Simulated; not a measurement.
# Rh3C, r2SCAN: a self-consistent calculation at fixed positions

Program: an electronic-structure code (development build), plane waves with its own PAW datasets. The cell is a known structure type with other elements put in, at an estimated volume. It was generated, and needn't be a real material.

## Input

Lengths are in Å, energies in eV and positions fractional. Keys for the starting density, mixing and convergence are left out.

```yaml
crystal:
  lattice:
    - [3.59491684, 0.0, 0.0]
    - [0.0, 3.59491684, 0.0]
    - [0.0, 0.0, 3.59491684]
  atoms:
    - { symbol: Rh, position: [0.0, 0.5, 0.5] }
    - { symbol: Rh, position: [0.5, 0.0, 0.5] }
    - { symbol: Rh, position: [0.5, 0.5, 0.0] }
    - { symbol: C, position: [0.0, 0.0, 0.0] }
kpoints:
  mp_grid: { grid: [5, 5, 5], shift: [0.0, 0.0, 0.0] }
magnetization:
  spin_polarized: false
scf:
  occupations: { method: gaussian, width: 0.1665 }
  lower_state_search: "off"
hamiltonian:
  pseudopotentials: { kind: paw }
  xc: r2scan
basis:
  ecutwfc: 500
```

## Result

- Free energy: -19492.6610 eV per cell, -4873.1652 eV per atom (its zero depends on the PAW datasets)
- Energy extrapolated to zero smearing: -19492.6411 eV per cell
- Valence electrons: 55
- k-points at the start of the run: 10
- Spin: not polarised

Electrons near each atom are the smooth valence density's integral over a sphere (radii in Å: Rh 1.40, C 1.06). The spheres may overlap, only waves up to 11 Å⁻¹ are summed, and the values aren't ionic charges.

| Atom | Electrons |
|---|---|
| Rh 1 | 16.69 |
| Rh 2 | 16.69 |
| Rh 3 | 16.69 |
| C 4 | 3.32 |

Long-wave Fourier components of the smooth valence density, as its integral over the cell times exp(-iG·r), in electrons:

| h k l | d, Å | Re | Im |
|---|---|---|---|
| 0 0 1 | 3.595 | -9.55 | 0.00 |
| 0 1 0 | 3.595 | -9.55 | 0.00 |
| 1 0 0 | 3.595 | -9.55 | 0.00 |
| 0 1 1 | 2.542 | -7.35 | 0.00 |
| 0 1 -1 | 2.542 | -7.35 | 0.00 |
| 1 0 1 | 2.542 | -7.35 | 0.00 |
| 1 0 -1 | 2.542 | -7.35 | 0.00 |
| 1 1 0 | 2.542 | -7.35 | 0.00 |
| 1 -1 0 | 2.542 | -7.35 | 0.00 |
| 1 1 1 | 2.075 | 22.4 | 0.00 |
| 1 1 -1 | 2.075 | 22.4 | 0.00 |
| 1 -1 1 | 2.075 | 22.4 | 0.00 |
| 1 -1 -1 | 2.075 | 22.4 | 0.00 |
| 0 0 2 | 1.798 | 17.5 | 0.00 |

This state isn't known to be the ground state.
